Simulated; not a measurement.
# BiSO3, r2SCAN with spin-orbit coupling: a self-consistent calculation at fixed positions

Program: an electronic-structure code (development build), plane waves with its own PAW datasets. The cell is a known structure type with other elements put in, then strained and with its atoms displaced. It was generated, and needn't be a real material.

## Input

Lengths are in Å, energies in eV and positions fractional. Keys for the starting density, mixing and convergence are left out.

```yaml
crystal:
  lattice:
    - [3.950278, -0.024255, -0.025243]
    - [-0.024255, 3.714981, 0.108462]
    - [-0.031036, 0.133351, 4.840758]
  atoms:
    - { symbol: Bi, position: [0.994305, 0.015653, 0.008063] }
    - { symbol: S, position: [0.493727, 0.478962, 0.588336] }
    - { symbol: O, position: [0.498238, 0.485157, 0.2381] }
    - { symbol: O, position: [0.502714, 0.98963, 0.691993] }
    - { symbol: O, position: [0.005094, 0.484046, 0.687659] }
kpoints:
  mp_grid: { grid: [5, 5, 4], shift: [0.5, 0.5, 0.0] }
magnetization:
  noncollinear: true
  spin_orbit: true
scf:
  occupations: { method: fermi_dirac }
hamiltonian:
  pseudopotentials: { kind: paw_fr }
  xc: r2scan
basis:
  ecutwfc: 500
```

## Result

- Free energy: -14982.2223 eV per cell, -2996.4445 eV per atom (its zero depends on the PAW datasets)
- Energy extrapolated to zero smearing: -14982.1749 eV per cell
- Valence electrons: 39
- k-points at the start of the run: 51
- Spin: spinor wavefunctions, with every site's spin moment under 0.01 μB

Electrons near each atom are the smooth valence density's integral over a sphere (radii in Å: Bi 1.40, S 1.32, O 0.95). The spheres may overlap, only waves up to 11 Å⁻¹ are summed, and the values aren't ionic charges.

| Atom | Electrons |
|---|---|
| Bi 1 | 12.62 |
| S 2 | 5.87 |
| O 3 | 5.63 |
| O 4 | 5.67 |
| O 5 | 5.61 |

Long-wave Fourier components of the smooth valence density, as its integral over the cell times exp(-iG·r), in electrons:

| h k l | d, Å | Re | Im |
|---|---|---|---|
| 0 0 1 | 4.835 | 4.17 | 6.22 |
| 1 0 0 | 3.950 | 1.47 | 0.10 |
| 0 1 0 | 3.710 | 1.35 | -1.94 |
| 1 0 -1 | 3.077 | 9.57 | -2.33 |
| 1 0 1 | 3.041 | 9.58 | 3.07 |
| 0 1 1 | 3.027 | 9.48 | 2.31 |
| 0 1 -1 | 2.866 | 9.20 | -3.21 |
| 1 -1 0 | 2.721 | 4.77 | 1.31 |
| 1 1 0 | 2.688 | 4.66 | -0.18 |
| 1 -1 -1 | 2.423 | 8.73 | 10.7 |
| 0 0 2 | 2.417 | -2.66 | -7.76 |
| 1 1 1 | 2.383 | 8.38 | -10.4 |
| 1 -1 1 | 2.322 | 6.55 | -9.23 |
| 1 1 -1 | 2.317 | 6.87 | 9.45 |

This state isn't known to be the ground state.
